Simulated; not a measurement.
# S4MoI2, r2SCAN with spin-orbit coupling: a self-consistent calculation at fixed positions

Program: an electronic-structure code (development build), plane waves with its own PAW datasets. The cell is a known structure type with other elements put in, then strained and with its atoms displaced. It was generated, and needn't be a real material.

## Input

Lengths are in Å, energies in eV and positions fractional. Keys for the starting density, mixing and convergence are left out.

```yaml
crystal:
  lattice:
    - [-0.036513, 3.641475, 0.138727]
    - [6.831827, -0.067125, 0.002041]
    - [-3.095979, 1.601135, -6.697832]
  atoms:
    - { symbol: S, position: [0.403291, 0.958979, 0.252404] }
    - { symbol: S, position: [0.688465, 0.041521, 0.726819] }
    - { symbol: Mo, position: [0.977043, 0.019022, 0.996073], spin: 2, spin_axis: [-0.01002, 0.99922, 0.03807] }
    - { symbol: S, position: [0.866418, 0.44472, 0.212818] }
    - { symbol: S, position: [0.078663, 0.547232, 0.79806] }
    - { symbol: I, position: [0.204898, 0.717479, 0.510101] }
    - { symbol: I, position: [0.726319, 0.327218, 0.517736] }
kpoints:
  mp_grid: { grid: [5, 3, 3], shift: [0.5, 0.5, 0.0] }
magnetization:
  noncollinear: true
  spin_orbit: true
scf:
  occupations: { method: fermi_dirac }
hamiltonian:
  pseudopotentials: { kind: paw_fr }
  xc: r2scan
basis:
  ecutwfc: 500
```

## Result

- Free energy: -23610.0179 eV per cell, -3372.8597 eV per atom (its zero depends on the PAW datasets)
- Energy extrapolated to zero smearing: -23609.9260 eV per cell
- Valence electrons: 72
- k-points at the start of the run: 45
- Spin: spinor wavefunctions
- Total spin moment of the cell: about (0.0, 1.7, 0.1) μB

Electrons near each atom are the smooth valence density's integral over a sphere (radii in Å: S 1.32, Mo 1.40, I 1.40). The spheres may overlap, only waves up to 11 Å⁻¹ are summed, and the values aren't ionic charges. The spin moments are the program's own, under a smooth weight round each atom that overlaps its neighbours', so an atom can show some of a neighbour's spin and they needn't add up to the total.

| Atom | Electrons | Spin moment (x, y, z), μB |
|---|---|---|
| S 1 | 5.12 | 0.00, -0.07, 0.00 |
| S 2 | 5.21 | 0.00, -0.05, 0.00 |
| Mo 3 | 12.14 | -0.02, 1.79, 0.07 |
| S 4 | 5.12 | 0.00, -0.14, -0.01 |
| S 5 | 5.13 | 0.01, -0.12, 0.00 |
| I 6 | 15.01 | 0.00, -0.12, 0.00 |
| I 7 | 14.99 | 0.00, -0.05, 0.00 |

Long-wave Fourier components of the smooth valence density, as its integral over the cell times exp(-iG·r), in electrons:

| h k l | d, Å | Re | Im |
|---|---|---|---|
| 0 0 1 | 6.752 | -15.7 | 2.70 |
| 0 1 0 | 6.212 | 2.12 | -0.26 |
| 0 1 -1 | 5.974 | 17.9 | -1.89 |
| 0 1 1 | 3.844 | 15.0 | -2.81 |
| 0 1 -2 | 3.676 | 2.51 | -0.33 |
| 1 0 0 | 3.576 | 11.4 | 3.72 |
| 1 0 1 | 3.444 | 6.99 | 3.04 |
| 0 2 -1 | 3.411 | 19.5 | -5.52 |
| 0 0 2 | 3.376 | 18.8 | -3.84 |
| 1 -1 1 | 3.229 | 21.3 | 8.11 |
| 1 1 0 | 3.186 | 22.0 | 1.70 |
| 0 2 0 | 3.106 | 1.46 | 2.70 |
| 1 -1 0 | 3.020 | -19.5 | -4.13 |
| 0 2 -2 | 2.987 | -17.6 | -0.59 |

This state isn't known to be the ground state.
